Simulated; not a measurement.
# Ti2As2Te2, PBE: a self-consistent calculation at fixed positions

Program: an electronic-structure code (development build), plane waves with its own PAW datasets. The cell is strained, with displaced atoms. It was generated, and needn't be a real material.

## Input

Lengths are in Å, energies in eV and positions fractional. Keys for the starting density, mixing and convergence are left out.

```yaml
crystal:
  lattice:
    - [0.01211, 5.159598, 0.057373]
    - [3.45735, 0.008243, -0.032677]
    - [1.793234, 2.514001, -6.192954]
  atoms:
    - { symbol: Ti, position: [0.114321, 0.566168, 0.785404] }
    - { symbol: Ti, position: [0.892099, 0.379944, 0.251991] }
    - { symbol: As, position: [0.262382, 0.973678, 0.009819] }
    - { symbol: As, position: [0.752101, 0.994274, 0.008439] }
    - { symbol: Te, position: [0.297251, 0.303669, 0.408295] }
    - { symbol: Te, position: [0.692249, 0.735564, 0.571093] }
kpoints:
  mp_grid: { grid: [4, 5, 3], shift: [0.0, 0.0, 0.5] }
magnetization:
  spin_polarized: false
scf:
  occupations: { method: fermi_dirac }
  lower_state_search: "off"
hamiltonian:
  pseudopotentials: { kind: paw }
  xc: pbe
basis:
  ecutwfc: 420
```

## Result

- Free energy: -28674.6173 eV per cell, -4779.1029 eV per atom (its zero depends on the PAW datasets)
- Energy extrapolated to zero smearing: -28674.5895 eV per cell
- Valence electrons: 86
- k-points at the start of the run: 31
- Spin: not polarised

Electrons near each atom are the smooth valence density's integral over a sphere (radii in Å: Ti 1.40, As 1.40, Te 1.40). The spheres may overlap, only waves up to 11 Å⁻¹ are summed, and the values aren't ionic charges.

| Atom | Electrons |
|---|---|
| Ti 1 | 11.12 |
| Ti 2 | 11.29 |
| As 3 | 14.32 |
| As 4 | 14.31 |
| Te 5 | 14.25 |
| Te 6 | 14.30 |

Long-wave Fourier components of the smooth valence density, as its integral over the cell times exp(-iG·r), in electrons:

| h k l | d, Å | Re | Im |
|---|---|---|---|
| 0 0 1 | 6.203 | 4.97 | -3.36 |
| 1 0 0 | 4.802 | 5.83 | -0.49 |
| 1 0 1 | 4.726 | 8.27 | -2.28 |
| 0 1 1 | 3.346 | 5.34 | 0.77 |
| 0 1 0 | 3.314 | 3.94 | 0.42 |
| 1 0 -1 | 3.263 | 5.75 | -1.32 |
| 1 0 2 | 3.192 | 2.53 | 4.56 |
| 0 0 2 | 3.102 | 16.1 | 2.38 |
| 1 1 1 | 2.878 | 4.77 | -0.89 |
| 1 -1 0 | 2.865 | 2.11 | 5.72 |
| 0 1 2 | 2.677 | 40.0 | -0.79 |
| 1 -1 -1 | 2.629 | -14.9 | -1.13 |
| 0 1 -1 | 2.628 | 34.5 | 2.50 |
| 1 1 2 | 2.614 | -13.2 | -0.66 |

This state isn't known to be the ground state.
